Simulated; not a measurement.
# Si4Ni4Ho4, r2SCAN: a self-consistent calculation at fixed positions

Program: an electronic-structure code (development build), plane waves with its own PAW datasets. The cell is a crystal's, with a point defect. It was generated, and needn't be a real material.

## Input

Lengths are in Å, energies in eV and positions fractional. Keys for the starting density, mixing and convergence are left out.

```yaml
crystal:
  lattice:
    - [6.669492, 0.023157, 0.020543]
    - [0.014374, 4.161955, 0.007316]
    - [0.02287, 0.013121, 7.424266]
  atoms:
    - { symbol: Si, position: [0.216237, 0.302254, 0.070033] }
    - { symbol: Ni, position: [0.23658, 0.75023, 0.610666] }
    - { symbol: Si, position: [0.72462, 0.27296, 0.388989] }
    - { symbol: Si, position: [0.819973, 0.840336, 0.898184] }
    - { symbol: Ho, position: [0.032389, 0.281476, 0.697719] }
    - { symbol: Ho, position: [0.516495, 0.716457, 0.216025] }
    - { symbol: Ho, position: [0.457672, 0.195737, 0.83243] }
    - { symbol: Ho, position: [0.008113, 0.648846, 0.349645] }
    - { symbol: Ni, position: [0.367124, 0.264597, 0.445994] }
    - { symbol: Si, position: [0.170388, 0.715723, 0.95676] }
    - { symbol: Ni, position: [0.844099, 0.309031, 0.080076] }
    - { symbol: Ni, position: [0.654424, 0.719437, 0.554586] }
kpoints:
  mp_grid: { grid: [3, 4, 3], shift: [0.0, 0.0, 0.5] }
magnetization:
  spin_polarized: false
scf:
  occupations: { method: fermi_dirac }
hamiltonian:
  pseudopotentials: { kind: paw }
  xc: r2scan
basis:
  ecutwfc: 500
```

## Result

- Free energy: -71250.7567 eV per cell, -5937.5631 eV per atom (its zero depends on the PAW datasets)
- Energy extrapolated to zero smearing: -71250.0301 eV per cell
- Valence electrons: 172
- k-points at the start of the run: 19
- Spin: not polarised

Electrons near each atom are the smooth valence density's integral over a sphere (radii in Å: Si 1.40, Ni 1.38, Ho 1.40). The spheres may overlap, only waves up to 11 Å⁻¹ are summed, and the values aren't ionic charges.

| Atom | Electrons |
|---|---|
| Si 1 | 4.05 |
| Ni 2 | 17.86 |
| Si 3 | 3.74 |
| Si 4 | 3.42 |
| Ho 5 | 19.22 |
| Ho 6 | 19.07 |
| Ho 7 | 19.13 |
| Ho 8 | 19.20 |
| Ni 9 | 17.66 |
| Si 10 | 3.95 |
| Ni 11 | 17.79 |
| Ni 12 | 17.62 |

Long-wave Fourier components of the smooth valence density, as the integral over the cell of the density times exp(-iG·r), in electrons:

| h k l | d, Å | Re | Im |
|---|---|---|---|
| 0 0 1 | 7.424 | -28.1 | 2.63 |
| 1 0 0 | 6.669 | -6.70 | -9.03 |
| 1 0 1 | 4.977 | 17.3 | 20.6 |
| 1 0 -1 | 4.946 | -15.7 | 15.6 |
| 0 1 0 | 4.162 | -21.3 | -1.86 |
| 0 0 2 | 3.712 | -1.54 | -12.2 |
| 0 1 1 | 3.636 | 29.4 | -12.0 |
| 0 1 -1 | 3.625 | -14.6 | -42.1 |
| 1 1 0 | 3.542 | -18.0 | -11.7 |
| 1 -1 0 | 3.520 | -9.65 | 1.82 |
| 2 0 0 | 3.335 | 23.7 | 7.86 |
| 1 0 2 | 3.252 | 5.90 | -2.91 |
| 1 0 -2 | 3.235 | -13.8 | 15.6 |
| 1 1 1 | 3.204 | 13.0 | -12.2 |

This state isn't known to be the ground state. Spin polarisation was switched off, and a magnetic state may lie much lower.
